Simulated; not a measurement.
# CeH2, PBE: a self-consistent calculation at fixed positions

Program: an electronic-structure code (development build), plane waves with its own PAW datasets. The cell matches entry 9009007 of the Crystallography Open Database, at 1.018 times its volume per atom.

## Input

Lengths are in Å, energies in eV and positions fractional. Keys for the starting density, mixing and convergence are left out.

```yaml
crystal:
  lattice:
    - [0.0, 2.811683, 2.811683]
    - [2.811683, 0.0, 2.811683]
    - [2.811683, 2.811683, 0.0]
  atoms:
    - { symbol: Ce, position: [0.0, 0.0, 0.0] }
    - { symbol: H, position: [0.25, 0.25, 0.25] }
    - { symbol: H, position: [0.75, 0.75, 0.75] }
kpoints:
  mp_grid: { grid: [6, 6, 6], shift: [0.0, 0.0, 0.0] }
magnetization:
  spin_polarized: false
scf:
  occupations: { method: fermi_dirac }
  lower_state_search: "off"
hamiltonian:
  pseudopotentials: { kind: paw }
  xc: pbe
basis:
  ecutwfc: 420
```

## Result

- Free energy: -6608.8986 eV per cell, -2202.9662 eV per atom (its zero depends on the PAW datasets)
- Energy extrapolated to zero smearing: -6608.7705 eV per cell
- Valence electrons: 14
- k-points at the start of the run: 16
- Spin: not polarised

Electrons near each atom are the smooth valence density's integral over a sphere (radii in Å: Ce 1.40, H 0.66). The spheres may overlap, only waves up to 11 Å⁻¹ are summed, and the values aren't ionic charges.

| Atom | Electrons |
|---|---|
| Ce 1 | 9.24 |
| H 2 | 0.66 |
| H 3 | 0.66 |

Long-wave Fourier components of the smooth valence density, as its integral over the cell times exp(-iG·r), in electrons:

| h k l | d, Å | Re | Im |
|---|---|---|---|
| 0 0 1 | 3.247 | 5.11 | 0.00 |
| 0 1 0 | 3.247 | 5.11 | 0.00 |
| 1 0 0 | 3.247 | 5.11 | 0.00 |
| 1 1 1 | 3.247 | 5.11 | 0.00 |
| 0 1 1 | 2.812 | 2.69 | 0.00 |
| 1 0 1 | 2.812 | 2.69 | 0.00 |
| 1 1 0 | 2.812 | 2.69 | 0.00 |
| 0 1 -1 | 1.988 | 2.49 | 0.00 |
| 1 0 -1 | 1.988 | 2.49 | 0.00 |
| 1 1 2 | 1.988 | 2.49 | 0.00 |
| 1 2 1 | 1.988 | 2.49 | 0.00 |
| 1 -1 0 | 1.988 | 2.49 | 0.00 |
| 2 1 1 | 1.988 | 2.49 | 0.00 |
| 1 1 -1 | 1.696 | 0.50 | 0.00 |

This state isn't known to be the ground state.
